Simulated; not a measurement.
# O2Gd2S, a composed functional: a self-consistent calculation at fixed positions

Program: an electronic-structure code (development build), plane waves with its own PAW datasets. The cell matches entry 1521699 of the Crystallography Open Database, at 1.033 times its volume per atom.

## Input

Lengths are in Å, energies in eV and positions fractional. Keys for the starting density, mixing and convergence are left out.

```yaml
crystal:
  lattice:
    - [3.89340214, 0.0, 0.0]
    - [-1.94670107, 3.37178128, 0.0]
    - [0.0, 0.0, 6.73737518]
  atoms:
    - { symbol: O, position: [0.3333, 0.6667, 0.372] }
    - { symbol: O, position: [0.6667, 0.3333, 0.628] }
    - { symbol: Gd, position: [0.6667, 0.3333, 0.268] }
    - { symbol: Gd, position: [0.3333, 0.6667, 0.732] }
    - { symbol: S, position: [0.0, 0.0, 0.0] }
kpoints:
  mp_grid: { grid: [5, 5, 3], shift: [0.0, 0.0, 0.0] }
magnetization:
  spin_polarized: false
scf:
  occupations: { method: fermi_dirac }
  lower_state_search: standard
hamiltonian:
  pseudopotentials: { kind: paw }
  xc: { exchange: r2scan, correlation: pbesol }
basis:
  ecutwfc: 500
```

## Result

- Free energy: -20758.1882 eV per cell, -4151.6376 eV per atom (its zero depends on the PAW datasets)
- Energy extrapolated to zero smearing: -20758.0707 eV per cell
- Valence electrons: 54
- k-points at the start of the run: 38 (the crystal's symmetry wasn't imposed)
- Spin: not polarised

Electrons near each atom are the smooth valence density's integral over a sphere (radii in Å: O 0.95, Gd 1.40, S 1.32). The spheres may overlap, only waves up to 11 Å⁻¹ are summed, and the values aren't ionic charges.

| Atom | Electrons |
|---|---|
| O 1 | 5.70 |
| O 2 | 5.70 |
| Gd 3 | 15.72 |
| Gd 4 | 15.72 |
| S 5 | 5.49 |

Long-wave Fourier components of the smooth valence density, as its integral over the cell times exp(-iG·r), in electrons:

| h k l | d, Å | Re | Im |
|---|---|---|---|
| 0 0 1 | 6.737 | -6.35 | 0.00 |
| 1 0 0 | 3.372 | -13.2 | 0.00 |
| 1 -1 0 | 3.372 | -13.2 | 0.00 |
| 0 1 0 | 3.372 | -13.2 | 0.00 |
| 0 0 2 | 3.369 | -19.4 | 0.00 |
| 1 0 1 | 3.015 | 19.4 | 0.00 |
| 1 0 -1 | 3.015 | -5.17 | 0.00 |
| 1 -1 1 | 3.015 | -5.16 | 0.00 |
| 1 -1 -1 | 3.015 | 19.4 | 0.00 |
| 0 1 1 | 3.015 | -5.17 | 0.00 |
| 0 1 -1 | 3.015 | 19.4 | 0.00 |
| 1 0 2 | 2.383 | 13.2 | 0.00 |
| 1 0 -2 | 2.383 | 6.52 | 0.00 |
| 1 -1 2 | 2.383 | 6.53 | 0.00 |

This state isn't known to be the ground state.
